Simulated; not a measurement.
# Rb2TaNaSe6, r2SCAN: a self-consistent calculation at fixed positions

Program: an electronic-structure code (development build), plane waves with its own PAW datasets. The cell is a known structure type with other elements put in, at an estimated volume. It was generated, and needn't be a real material.

## Input

Lengths are in Å, energies in eV and positions fractional. Keys for the starting density, mixing and convergence are left out.

```yaml
crystal:
  lattice:
    - [0.0, 4.897223, 4.897223]
    - [4.897223, 0.0, 4.897223]
    - [4.897223, 4.897223, 0.0]
  atoms:
    - { symbol: Rb, position: [0.25, 0.25, 0.25] }
    - { symbol: Rb, position: [0.75, 0.75, 0.75] }
    - { symbol: Ta, position: [0.0, 0.0, 0.0] }
    - { symbol: Na, position: [0.5, 0.5, 0.5] }
    - { symbol: Se, position: [0.765, 0.235, 0.235] }
    - { symbol: Se, position: [0.235, 0.765, 0.235] }
    - { symbol: Se, position: [0.235, 0.765, 0.765] }
    - { symbol: Se, position: [0.765, 0.235, 0.765] }
    - { symbol: Se, position: [0.235, 0.235, 0.765] }
    - { symbol: Se, position: [0.765, 0.765, 0.235] }
kpoints:
  mp_grid: { grid: [3, 3, 3], shift: [0.0, 0.0, 0.0] }
magnetization:
  spin_polarized: false
scf:
  occupations: { method: fermi_dirac }
  lower_state_search: "off"
hamiltonian:
  pseudopotentials: { kind: paw }
  xc: r2scan
basis:
  ecutwfc: 500
```

## Result

- Free energy: -50861.6933 eV per cell, -5086.1693 eV per atom (its zero depends on the PAW datasets)
- Energy extrapolated to zero smearing: -50861.5315 eV per cell
- Valence electrons: 136
- k-points at the start of the run: 4
- Spin: not polarised

Electrons near each atom are the smooth valence density's integral over a sphere (radii in Å: Rb 1.40, Ta 1.40, Na 1.40, Se 1.40). The spheres may overlap, only waves up to 11 Å⁻¹ are summed, and the values aren't ionic charges.

| Atom | Electrons |
|---|---|
| Rb 1 | 7.49 |
| Rb 2 | 7.49 |
| Ta 3 | 12.17 |
| Na 4 | 8.78 |
| Se 5 | 15.21 |
| Se 6 | 15.21 |
| Se 7 | 15.21 |
| Se 8 | 15.21 |
| Se 9 | 15.21 |
| Se 10 | 15.21 |

Long-wave Fourier components of the smooth valence density, as its integral over the cell times exp(-iG·r), in electrons:

| h k l | d, Å | Re | Im |
|---|---|---|---|
| 0 0 1 | 5.655 | 10.4 | 0.00 |
| 0 1 0 | 5.655 | 10.4 | 0.00 |
| 1 0 0 | 5.655 | 10.4 | 0.00 |
| 1 1 1 | 5.655 | 10.4 | 0.00 |
| 0 1 1 | 4.897 | 32.5 | 0.00 |
| 1 0 1 | 4.897 | 32.5 | 0.00 |
| 1 1 0 | 4.897 | 32.5 | 0.00 |
| 0 1 -1 | 3.463 | 1.52 | 0.00 |
| 1 0 -1 | 3.463 | 1.52 | 0.00 |
| 1 1 2 | 3.463 | 1.52 | 0.00 |
| 1 2 1 | 3.463 | 1.52 | 0.00 |
| 1 -1 0 | 3.463 | 1.52 | 0.00 |
| 2 1 1 | 3.463 | 1.52 | 0.00 |
| 1 1 -1 | 2.953 | -2.12 | 0.00 |

This state isn't known to be the ground state.
